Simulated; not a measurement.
# Li3Mn3, PBE: a self-consistent calculation at fixed positions

Program: an electronic-structure code (development build), plane waves with its own PAW datasets. The cell is a known structure type with other elements put in, then strained and with its atoms displaced. It was generated, and needn't be a real material.

## Input

Lengths are in Å, energies in eV and positions fractional. Keys for the starting density, mixing and convergence are left out.

```yaml
crystal:
  lattice:
    - [4.103679, 0.036704, -0.102936]
    - [0.022576, 2.846847, -0.048145]
    - [-1.687433, -0.12721, 6.390333]
  atoms:
    - { symbol: Li, position: [0.245636, 0.501445, 0.331538] }
    - { symbol: Li, position: [0.744083, 0.517314, 0.671512] }
    - { symbol: Mn, position: [0.233923, 0.992644, 0.656804] }
    - { symbol: Mn, position: [0.784769, 0.993009, 0.347735] }
    - { symbol: Li, position: [0.506978, 0.504779, 0.003366] }
    - { symbol: Mn, position: [0.993613, 0.003932, 0.999641] }
kpoints:
  mp_grid: { grid: [5, 6, 3], shift: [0.0, 0.0, 0.0] }
magnetization:
  spin_polarized: false
scf:
  occupations: { method: tetrahedron }
  lower_state_search: "off"
hamiltonian:
  pseudopotentials: { kind: paw }
  xc: pbe
basis:
  ecutwfc: 420
```

## Result

- Free energy: -12305.2282 eV per cell, -2050.8714 eV per atom (its zero depends on the PAW datasets)
- Valence electrons: 54
- k-points at the start of the run: 46
- Spin: not polarised

Electrons near each atom are the smooth valence density's integral over a sphere (radii in Å: Li 1.40, Mn 1.40). The spheres may overlap, only waves up to 11 Å⁻¹ are summed, and the values aren't ionic charges.

| Atom | Electrons |
|---|---|
| Li 1 | 3.38 |
| Li 2 | 3.36 |
| Mn 3 | 14.41 |
| Mn 4 | 14.41 |
| Li 5 | 3.29 |
| Mn 6 | 14.30 |

Long-wave Fourier components of the smooth valence density, as its integral over the cell times exp(-iG·r), in electrons:

| h k l | d, Å | Re | Im |
|---|---|---|---|
| 0 0 1 | 6.343 | -1.68 | 0.22 |
| 1 0 0 | 3.941 | 13.6 | 0.35 |
| 1 0 -1 | 3.866 | -7.95 | 1.64 |
| 0 0 2 | 3.172 | 2.85 | 0.23 |
| 1 0 1 | 2.994 | 20.0 | -0.61 |
| 1 0 -2 | 2.897 | 22.6 | -0.33 |
| 0 1 0 | 2.845 | 24.5 | 0.94 |
| 0 1 -1 | 2.630 | -1.10 | -0.96 |
| 0 1 1 | 2.564 | -1.43 | -0.55 |
| 1 1 -1 | 2.323 | -8.13 | 0.08 |
| 1 1 0 | 2.315 | 12.9 | -0.01 |
| 1 -1 0 | 2.299 | 13.1 | 0.25 |
| 1 -1 -1 | 2.262 | -8.03 | 1.61 |
| 1 0 2 | 2.190 | -6.63 | 1.91 |

This state isn't known to be the ground state.
